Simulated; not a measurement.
# Re8Sc4, r2SCAN: a self-consistent calculation at fixed positions

Program: an electronic-structure code (development build), plane waves with its own PAW datasets. The cell matches entry 1522214 of the Crystallography Open Database, at 0.984 times its volume per atom.

## Input

Lengths are in Å, energies in eV and positions fractional. Keys for the starting density, mixing and convergence are left out.

```yaml
crystal:
  lattice:
    - [5.242774, 0.0, 0.0]
    - [-2.621387, 4.540375, 0.0]
    - [0.0, 0.0, 8.545989]
  atoms:
    - { symbol: Re, position: [0.0, 0.0, 0.0] }
    - { symbol: Re, position: [0.0, 0.0, 0.5] }
    - { symbol: Sc, position: [0.3333, 0.6667, 0.063] }
    - { symbol: Sc, position: [0.6666, 0.3333, 0.563] }
    - { symbol: Sc, position: [0.3333, 0.6667, 0.437] }
    - { symbol: Sc, position: [0.6667, 0.3334, 0.937] }
    - { symbol: Re, position: [0.833, 0.666, 0.25] }
    - { symbol: Re, position: [0.167, 0.833, 0.75] }
    - { symbol: Re, position: [0.334, 0.167, 0.25] }
    - { symbol: Re, position: [0.167, 0.334, 0.75] }
    - { symbol: Re, position: [0.833, 0.167, 0.25] }
    - { symbol: Re, position: [0.666, 0.833, 0.75] }
kpoints:
  mp_grid: { grid: [4, 4, 2], shift: [0.0, 0.0, 0.5] }
magnetization:
  spin_polarized: false
scf:
  occupations: { method: fermi_dirac }
  lower_state_search: "off"
hamiltonian:
  pseudopotentials: { kind: paw }
  xc: r2scan
basis:
  ecutwfc: 500
```

## Result

- Free energy: -95613.4450 eV per cell, -7967.7871 eV per atom (its zero depends on the PAW datasets)
- Energy extrapolated to zero smearing: -95613.3215 eV per cell
- Valence electrons: 164
- k-points at the start of the run: 10
- Spin: not polarised

Electrons near each atom are the smooth valence density's integral over a sphere (radii in Å: Re 1.40, Sc 1.40). The spheres may overlap, only waves up to 11 Å⁻¹ are summed, and the values aren't ionic charges.

| Atom | Electrons |
|---|---|
| Re 1 | 13.96 |
| Re 2 | 13.96 |
| Sc 3 | 9.60 |
| Sc 4 | 9.60 |
| Sc 5 | 9.60 |
| Sc 6 | 9.60 |
| Re 7 | 13.97 |
| Re 8 | 13.97 |
| Re 9 | 13.97 |
| Re 10 | 13.97 |
| Re 11 | 13.97 |
| Re 12 | 13.97 |

Long-wave Fourier components of the smooth valence density, as its integral over the cell times exp(-iG·r), in electrons:

| h k l | d, Å | Re | Im |
|---|---|---|---|
| 1 -1 0 | 4.540 | 17.2 | -0.01 |
| 0 1 0 | 4.540 | 17.2 | 0.00 |
| 1 0 0 | 4.540 | 17.2 | 0.00 |
| 0 0 2 | 4.273 | -21.2 | 0.00 |
| 1 -1 1 | 4.010 | -7.97 | 0.00 |
| 1 -1 -1 | 4.010 | 7.97 | 0.00 |
| 0 1 1 | 4.010 | -7.97 | 0.00 |
| 0 1 -1 | 4.010 | 7.97 | 0.00 |
| 1 0 1 | 4.010 | 7.97 | 0.00 |
| 1 0 -1 | 4.010 | -7.97 | 0.00 |
| 1 -1 2 | 3.112 | -0.40 | 0.00 |
| 1 -1 -2 | 3.112 | -0.40 | 0.00 |
| 0 1 2 | 3.112 | -0.40 | 0.00 |
| 0 1 -2 | 3.112 | -0.40 | 0.00 |

This state isn't known to be the ground state.
